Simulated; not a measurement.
# Sn8Pd2, r2SCAN: a self-consistent calculation at fixed positions

Program: an electronic-structure code (development build), plane waves with its own PAW datasets. The cell is a known structure type with other elements put in, at an estimated volume. It was generated, and needn't be a real material.

## Input

Lengths are in Å, energies in eV and positions fractional. Keys for the starting density, mixing and convergence are left out.

```yaml
crystal:
  lattice:
    - [-6.299721, 0.0, 0.0]
    - [0.0, -6.32828, 0.0]
    - [0.0, 3.16414, 5.603964]
  atoms:
    - { symbol: Sn, position: [0.827, 0.798, 0.25] }
    - { symbol: Sn, position: [0.173, 0.452, 0.25] }
    - { symbol: Sn, position: [0.673, 0.298, 0.25] }
    - { symbol: Sn, position: [0.327, 0.952, 0.25] }
    - { symbol: Pd, position: [0.0, 0.0, 0.0] }
    - { symbol: Pd, position: [0.5, 0.5, 0.0] }
    - { symbol: Sn, position: [0.673, 0.702, 0.75] }
    - { symbol: Sn, position: [0.327, 0.048, 0.75] }
    - { symbol: Sn, position: [0.827, 0.202, 0.75] }
    - { symbol: Sn, position: [0.173, 0.548, 0.75] }
kpoints:
  mp_grid: { grid: [3, 3, 3], shift: [0.5, 0.0, 0.0] }
magnetization:
  spin_polarized: false
scf:
  occupations: { method: fermi_dirac, width: 0.0347 }
  lower_state_search: "off"
hamiltonian:
  pseudopotentials: { kind: paw }
  xc: r2scan
basis:
  ecutwfc: 500
```

## Result

- Free energy: -62281.4739 eV per cell, -6228.1474 eV per atom (its zero depends on the PAW datasets)
- Energy extrapolated to zero smearing: -62281.4593 eV per cell
- Valence electrons: 148
- k-points at the start of the run: 8
- Spin: not polarised

Electrons near each atom are the smooth valence density's integral over a sphere (radii in Å: Sn 1.40, Pd 1.40). The spheres may overlap, only waves up to 11 Å⁻¹ are summed, and the values aren't ionic charges.

| Atom | Electrons |
|---|---|
| Sn 1 | 12.28 |
| Sn 2 | 12.28 |
| Sn 3 | 12.28 |
| Sn 4 | 12.28 |
| Pd 5 | 17.59 |
| Pd 6 | 17.59 |
| Sn 7 | 12.28 |
| Sn 8 | 12.28 |
| Sn 9 | 12.28 |
| Sn 10 | 12.28 |

Long-wave Fourier components of the smooth valence density, as its integral over the cell times exp(-iG·r), in electrons:

| h k l | d, Å | Re | Im |
|---|---|---|---|
| 0 0 1 | 5.604 | 31.5 | 0.00 |
| 1 1 0 | 4.148 | 15.9 | 0.00 |
| 1 1 -1 | 4.148 | 15.9 | 0.00 |
| 1 -1 0 | 4.148 | 15.9 | 0.00 |
| 1 -1 1 | 4.148 | 15.9 | 0.00 |
| 0 2 -1 | 3.164 | -14.3 | 0.00 |
| 2 0 0 | 3.150 | -14.2 | 0.00 |
| 1 1 1 | 2.865 | 32.0 | 0.00 |
| 1 1 -2 | 2.865 | 32.0 | 0.00 |
| 1 -1 2 | 2.865 | 32.0 | 0.00 |
| 1 -1 -1 | 2.865 | 32.0 | 0.00 |
| 0 0 2 | 2.802 | -39.2 | 0.00 |
| 0 2 0 | 2.755 | 21.7 | 0.00 |
| 0 2 -2 | 2.755 | 21.7 | 0.00 |

This state isn't known to be the ground state.
